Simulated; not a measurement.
# Ga2Ca2, a composed functional: a self-consistent calculation at fixed positions

Program: an electronic-structure code (development build), plane waves with its own PAW datasets. The cell is a known structure type with other elements put in, at an estimated volume, with no exact symmetry. It was generated, and needn't be a real material.

## Input

Lengths are in Å, energies in eV and positions fractional. Keys for the starting density, mixing and convergence are left out.

```yaml
crystal:
  lattice:
    - [4.58051001, -0.05132356, -0.04271965]
    - [2.35059132, -5.41135945, 0.0153015]
    - [0.03740956, 0.02730919, -4.06831407]
  atoms:
    - { symbol: Ga, position: [0.34336, 0.2107, 0.788777] }
    - { symbol: Ga, position: [0.522119, 0.877166, 0.239177] }
    - { symbol: Ca, position: [0.127113, 0.741008, 0.722631] }
    - { symbol: Ca, position: [0.831892, 0.298973, 0.301072] }
kpoints:
  mp_grid: { grid: [4, 4, 5], shift: [0.5, 0.5, 0.5] }
magnetization:
  spin_polarized: false
scf:
  occupations: { method: fermi_dirac }
  lower_state_search: "off"
hamiltonian:
  pseudopotentials: { kind: paw }
  xc: { exchange: b88, correlation: lda }
basis:
  ecutwfc: 420
```

## Result

- Free energy: -11341.7325 eV per cell, -2835.4331 eV per atom (its zero depends on the PAW datasets)
- Energy extrapolated to zero smearing: -11341.6725 eV per cell
- Valence electrons: 46
- k-points at the start of the run: 40
- Spin: not polarised

Electrons near each atom are the smooth valence density's integral over a sphere (radii in Å: Ga 1.40, Ca 1.40). The spheres may overlap, only waves up to 11 Å⁻¹ are summed, and the values aren't ionic charges.

| Atom | Electrons |
|---|---|
| Ga 1 | 12.10 |
| Ga 2 | 12.07 |
| Ca 3 | 8.47 |
| Ca 4 | 8.50 |

Long-wave Fourier components of the smooth valence density, as its integral over the cell times exp(-iG·r), in electrons:

| h k l | d, Å | Re | Im |
|---|---|---|---|
| 0 1 0 | 5.384 | 8.18 | -2.78 |
| 1 1 0 | 4.249 | -9.06 | -2.76 |
| 1 0 0 | 4.180 | -8.01 | -6.33 |
| 0 0 1 | 4.067 | -0.09 | -0.03 |
| 0 1 -1 | 3.267 | -2.72 | 2.19 |
| 0 1 1 | 3.224 | 6.08 | -4.21 |
| 1 1 1 | 2.956 | -20.6 | 0.04 |
| 1 0 1 | 2.949 | 13.8 | 2.76 |
| 1 1 -1 | 2.921 | 11.7 | 1.85 |
| 1 0 -1 | 2.883 | -20.1 | -7.78 |
| 1 2 0 | 2.857 | -9.61 | 1.17 |
| 1 -1 0 | 2.795 | -8.60 | -1.94 |
| 0 2 0 | 2.692 | -16.6 | 6.94 |
| 1 2 1 | 2.338 | -17.7 | 3.85 |

This state isn't known to be the ground state.
